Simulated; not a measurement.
# S4Cu2Li2, r2SCAN: a self-consistent calculation at fixed positions

Program: an electronic-structure code (development build), plane waves with its own PAW datasets. The cell is a known structure type with other elements put in, at an estimated volume. It was generated, and needn't be a real material.

## Input

Lengths are in Å, energies in eV and positions fractional. Keys for the starting density, mixing and convergence are left out.

```yaml
crystal:
  lattice:
    - [1.56392838, 2.70880147, 0.0]
    - [-1.56392838, 2.70880147, 0.0]
    - [0.0, 0.0, 13.49271272]
  atoms:
    - { symbol: S, position: [0.3333, 0.3334, 0.142], spin: 0.6 }
    - { symbol: S, position: [0.6666, 0.6667, 0.642], spin: 0.6 }
    - { symbol: S, position: [0.3333, 0.3334, 0.358], spin: 0.6 }
    - { symbol: S, position: [0.6667, 0.6667, 0.858], spin: 0.6 }
    - { symbol: Cu, position: [0.0, 0.0, 0.25], spin: 0.55 }
    - { symbol: Cu, position: [0.0, 0.0, 0.75], spin: -0.55 }
    - { symbol: Li, position: [0.0, 0.0, 0.0], spin: 0.6 }
    - { symbol: Li, position: [0.0, 0.0, 0.5], spin: 0.6 }
kpoints:
  mp_grid: { grid: [7, 7, 2], shift: [0.0, 0.0, 0.5] }
magnetization:
  spin_polarized: true
scf:
  occupations: { method: fermi_dirac }
  lower_state_search: "off"
hamiltonian:
  pseudopotentials: { kind: paw }
  xc: r2scan
basis:
  ecutwfc: 500
```

## Result

- Free energy: -17298.2776 eV per cell, -2162.2847 eV per atom (its zero depends on the PAW datasets)
- Valence electrons: 68
- Spin: collinear
- Total spin moment of the cell: about 0.6 μB

Electrons near each atom are the smooth valence density's integral over a sphere (radii in Å: S 1.32, Cu 1.40, Li 1.40). The spheres may overlap, only waves up to 11 Å⁻¹ are summed, and the values aren't ionic charges. The spin moments are the program's own, from other spheres that don't overlap.

| Atom | Electrons | Spin moment, μB |
|---|---|---|
| S 1 | 5.39 | 0.06 |
| S 2 | 5.39 | 0.06 |
| S 3 | 5.39 | 0.06 |
| S 4 | 5.39 | 0.06 |
| Cu 5 | 19.08 | 0.11 |
| Cu 6 | 19.08 | 0.11 |
| Li 7 | 2.69 | 0.01 |
| Li 8 | 2.69 | 0.01 |

Long-wave Fourier components of the smooth valence density, as its integral over the cell times exp(-iG·r), in electrons:

| h k l | d, Å | Re | Im |
|---|---|---|---|
| 0 0 2 | 6.746 | -34.8 | 0.00 |
| 0 0 4 | 3.373 | 22.9 | 0.00 |
| 0 1 0 | 2.709 | 26.8 | 0.00 |
| 1 0 0 | 2.709 | 26.8 | 0.00 |
| 1 1 0 | 2.709 | 26.8 | 0.00 |
| 0 1 1 | 2.656 | -5.57 | 0.00 |
| 0 1 -1 | 2.656 | 5.57 | 0.00 |
| 1 0 1 | 2.656 | -5.57 | 0.00 |
| 1 0 -1 | 2.656 | 5.57 | 0.00 |
| 1 1 1 | 2.656 | 5.57 | 0.00 |
| 1 1 -1 | 2.656 | -5.57 | 0.00 |
| 0 1 2 | 2.514 | -22.5 | 0.00 |
| 0 1 -2 | 2.514 | -22.5 | 0.00 |
| 1 0 2 | 2.514 | -22.5 | 0.00 |

This state isn't known to be the ground state.
